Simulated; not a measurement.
# KClO4, r2SCAN: a self-consistent calculation at fixed positions

Program: an electronic-structure code (development build), plane waves with its own PAW datasets. The cell is a crystal's, with a point defect. It was generated, and needn't be a real material.

## Input

Lengths are in Å, energies in eV and positions fractional. Keys for the starting density, mixing and convergence are left out.

```yaml
crystal:
  lattice:
    - [0.219451, 3.71509, 3.611208]
    - [4.21112, -0.014862, 3.845522]
    - [4.093739, 3.832023, 0.102518]
  atoms:
    - { symbol: K, position: [0.50264, 0.500984, 0.505022] }
    - { symbol: Cl, position: [0.974401, 0.996307, 0.021126] }
    - { symbol: O, position: [0.127879, 0.119694, 0.142699] }
    - { symbol: O, position: [0.622122, 0.137953, 0.108536] }
    - { symbol: O, position: [0.134212, 0.127255, 0.602193] }
    - { symbol: O, position: [0.128111, 0.621811, 0.126207] }
kpoints:
  mp_grid: { grid: [4, 4, 4], shift: [0.5, 0.5, 0.5] }
magnetization:
  spin_polarized: false
scf:
  occupations: { method: methfessel_paxton, width: 0.0903 }
  lower_state_search: "off"
hamiltonian:
  pseudopotentials: { kind: paw }
  xc: r2scan
total_charge: -1
basis:
  ecutwfc: 500
```

## Result

- Free energy: -4886.6050 eV per cell, -814.4342 eV per atom (its zero depends on the PAW datasets)
- Energy extrapolated to zero smearing: -4886.6047 eV per cell
- Valence electrons: 41
- k-points at the start of the run: 32
- Spin: not polarised

Electrons near each atom are the smooth valence density's integral over a sphere (radii in Å: K 1.40, Cl 1.28, O 0.95). The spheres may overlap, only waves up to 11 Å⁻¹ are summed, and the values aren't ionic charges.

| Atom | Electrons |
|---|---|
| K 1 | 7.81 |
| Cl 2 | 7.72 |
| O 3 | 5.54 |
| O 4 | 5.85 |
| O 5 | 5.52 |
| O 6 | 5.59 |

Long-wave Fourier components of the smooth valence density, as its integral over the cell times exp(-iG·r), in electrons:

| h k l | d, Å | Re | Im |
|---|---|---|---|
| 0 1 0 | 4.558 | 5.41 | -7.81 |
| 1 1 1 | 4.520 | 4.88 | 8.95 |
| 0 0 1 | 4.376 | 4.89 | -8.50 |
| 1 0 0 | 4.197 | 5.18 | -7.21 |
| 0 1 1 | 4.029 | 9.53 | -0.62 |
| 1 0 1 | 3.778 | 8.28 | -0.29 |
| 1 1 0 | 3.665 | 9.85 | 0.43 |
| 1 2 1 | 2.838 | 7.44 | 0.17 |
| 1 1 2 | 2.796 | 7.39 | -0.13 |
| 1 -1 0 | 2.718 | 7.01 | -0.34 |
| 0 1 -1 | 2.681 | 6.83 | 0.87 |
| 1 0 -1 | 2.600 | 6.61 | 2.24 |
| 2 1 1 | 2.583 | 6.52 | 0.35 |
| 1 2 2 | 2.467 | -7.09 | 5.73 |

This state isn't known to be the ground state.
